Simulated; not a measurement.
# Th2O2S2, PBE: a self-consistent calculation at fixed positions

Program: an electronic-structure code (development build), plane waves with its own PAW datasets. The cell matches entry 9009185 of the Crystallography Open Database, at 1.034 times its volume per atom.

## Input

Lengths are in Å, energies in eV and positions fractional. Keys for the starting density, mixing and convergence are left out.

```yaml
crystal:
  lattice:
    - [4.007306, 0.0, 0.0]
    - [0.0, 4.007306, 0.0]
    - [0.0, 0.0, 6.821419]
  atoms:
    - { symbol: Th, position: [0.0, 0.5, 0.2] }
    - { symbol: Th, position: [0.5, 0.0, 0.8] }
    - { symbol: O, position: [0.0, 0.0, 0.0] }
    - { symbol: O, position: [0.5, 0.5, 0.0] }
    - { symbol: S, position: [0.0, 0.5, 0.647] }
    - { symbol: S, position: [0.5, 0.0, 0.353] }
kpoints:
  mp_grid: { grid: [5, 5, 3], shift: [0.0, 0.0, 0.5] }
magnetization:
  spin_polarized: false
scf:
  occupations: { method: gaussian, width: 0.1116 }
  lower_state_search: "off"
hamiltonian:
  pseudopotentials: { kind: paw }
  xc: pbe
basis:
  ecutwfc: 420
```

## Result

- Free energy: -29419.5227 eV per cell, -4903.2538 eV per atom (its zero depends on the PAW datasets)
- Energy extrapolated to zero smearing: -29419.5227 eV per cell
- Valence electrons: 48
- k-points at the start of the run: 12
- Spin: not polarised

Electrons near each atom are the smooth valence density's integral over a sphere (radii in Å: Th 1.40, O 0.95, S 1.32). The spheres may overlap, only waves up to 11 Å⁻¹ are summed, and the values aren't ionic charges.

| Atom | Electrons |
|---|---|
| Th 1 | 8.50 |
| Th 2 | 8.50 |
| O 3 | 5.73 |
| O 4 | 5.73 |
| S 5 | 5.40 |
| S 6 | 5.40 |

Long-wave Fourier components of the smooth valence density, as its integral over the cell times exp(-iG·r), in electrons:

| h k l | d, Å | Re | Im |
|---|---|---|---|
| 0 0 1 | 6.821 | 10.9 | 0.00 |
| 0 1 1 | 3.455 | 0.00 | 4.04 |
| 0 1 -1 | 3.455 | 0.00 | -4.04 |
| 1 0 1 | 3.455 | 0.00 | -4.04 |
| 1 0 -1 | 3.455 | 0.00 | 4.04 |
| 0 0 2 | 3.411 | 0.14 | 0.00 |
| 1 1 0 | 2.834 | -2.94 | 0.00 |
| 1 -1 0 | 2.834 | -2.94 | 0.00 |
| 1 1 1 | 2.617 | 8.91 | 0.00 |
| 1 1 -1 | 2.617 | 8.91 | 0.00 |
| 1 -1 1 | 2.617 | 8.91 | 0.00 |
| 1 -1 -1 | 2.617 | 8.91 | 0.00 |
| 0 1 2 | 2.597 | 0.00 | 7.11 |
| 0 1 -2 | 2.597 | 0.00 | -7.11 |

This state isn't known to be the ground state.
